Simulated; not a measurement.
# PbGe4Cd9, r2SCAN: a self-consistent calculation at fixed positions

Program: an electronic-structure code (development build), plane waves with its own PAW datasets. The cell is a known structure type with other elements put in, at an estimated volume. It was generated, and needn't be a real material.

## Input

Lengths are in Å, energies in eV and positions fractional. Keys for the starting density, mixing and convergence are left out.

```yaml
crystal:
  lattice:
    - [4.544313, 7.098629, 0.0]
    - [4.544313, -7.098629, 0.0]
    - [6.66558, 0.0, -5.211474]
  atoms:
    - { symbol: Pb, position: [0.0, 0.0, 0.0] }
    - { symbol: Ge, position: [0.3079, 0.6921, 0.0] }
    - { symbol: Cd, position: [0.865, 0.721, 0.512] }
    - { symbol: Cd, position: [0.279, 0.135, 0.488] }
    - { symbol: Ge, position: [0.6109, 0.1937, 0.3129] }
    - { symbol: Ge, position: [0.8063, 0.3891, 0.6871] }
    - { symbol: Cd, position: [0.755, 0.245, 0.0] }
    - { symbol: Ge, position: [0.9873, 0.0127, 0.5] }
    - { symbol: Cd, position: [0.144, 0.298, 0.157] }
    - { symbol: Cd, position: [0.702, 0.856, 0.843] }
    - { symbol: Cd, position: [0.446, 0.084, 0.846] }
    - { symbol: Cd, position: [0.916, 0.554, 0.154] }
    - { symbol: Cd, position: [0.488, 0.854, 0.644] }
    - { symbol: Cd, position: [0.146, 0.512, 0.356] }
kpoints:
  mp_grid: { grid: [4, 4, 4], shift: [0.0, 0.0, 0.0] }
magnetization:
  spin_polarized: false
scf:
  occupations: { method: fermi_dirac, width: 0.0467 }
  lower_state_search: "off"
hamiltonian:
  pseudopotentials: { kind: paw }
  xc: r2scan
basis:
  ecutwfc: 500
```

## Result

- Free energy: -103522.7798 eV per cell, -7394.4843 eV per atom (its zero depends on the PAW datasets)
- Energy extrapolated to zero smearing: -103522.7610 eV per cell
- Valence electrons: 250
- k-points at the start of the run: 24
- Spin: not polarised

Electrons near each atom are the smooth valence density's integral over a sphere (radii in Å: Pb 1.40, Ge 1.40, Cd 1.40). The spheres may overlap, only waves up to 11 Å⁻¹ are summed, and the values aren't ionic charges.

| Atom | Electrons |
|---|---|
| Pb 1 | 12.04 |
| Ge 2 | 14.89 |
| Cd 3 | 19.18 |
| Cd 4 | 19.18 |
| Ge 5 | 14.15 |
| Ge 6 | 14.15 |
| Cd 7 | 19.31 |
| Ge 8 | 14.97 |
| Cd 9 | 19.31 |
| Cd 10 | 19.31 |
| Cd 11 | 19.11 |
| Cd 12 | 19.11 |
| Cd 13 | 19.32 |
| Cd 14 | 19.32 |

Long-wave Fourier components of the smooth valence density, as its integral over the cell times exp(-iG·r), in electrons:

| h k l | d, Å | Re | Im |
|---|---|---|---|
| 0 1 1 | 7.128 | -34.8 | 35.1 |
| 1 0 1 | 7.128 | -34.8 | -35.1 |
| 1 -1 0 | 7.099 | -30.1 | -0.37 |
| 0 0 1 | 5.212 | 1.76 | 0.00 |
| 0 1 0 | 5.208 | 20.1 | -13.0 |
| 1 0 0 | 5.208 | 20.1 | 13.0 |
| 1 1 1 | 4.209 | 52.1 | 0.00 |
| 1 -1 1 | 4.201 | -26.6 | 22.2 |
| 1 -1 -1 | 4.201 | -26.6 | 22.2 |
| 1 1 2 | 4.121 | -11.5 | 0.00 |
| 1 -2 -1 | 4.104 | -5.57 | -18.6 |
| 2 -1 1 | 4.104 | -5.57 | -18.6 |
| 0 1 2 | 3.624 | 30.9 | 33.5 |
| 1 0 2 | 3.624 | 30.9 | -33.5 |

This state isn't known to be the ground state.
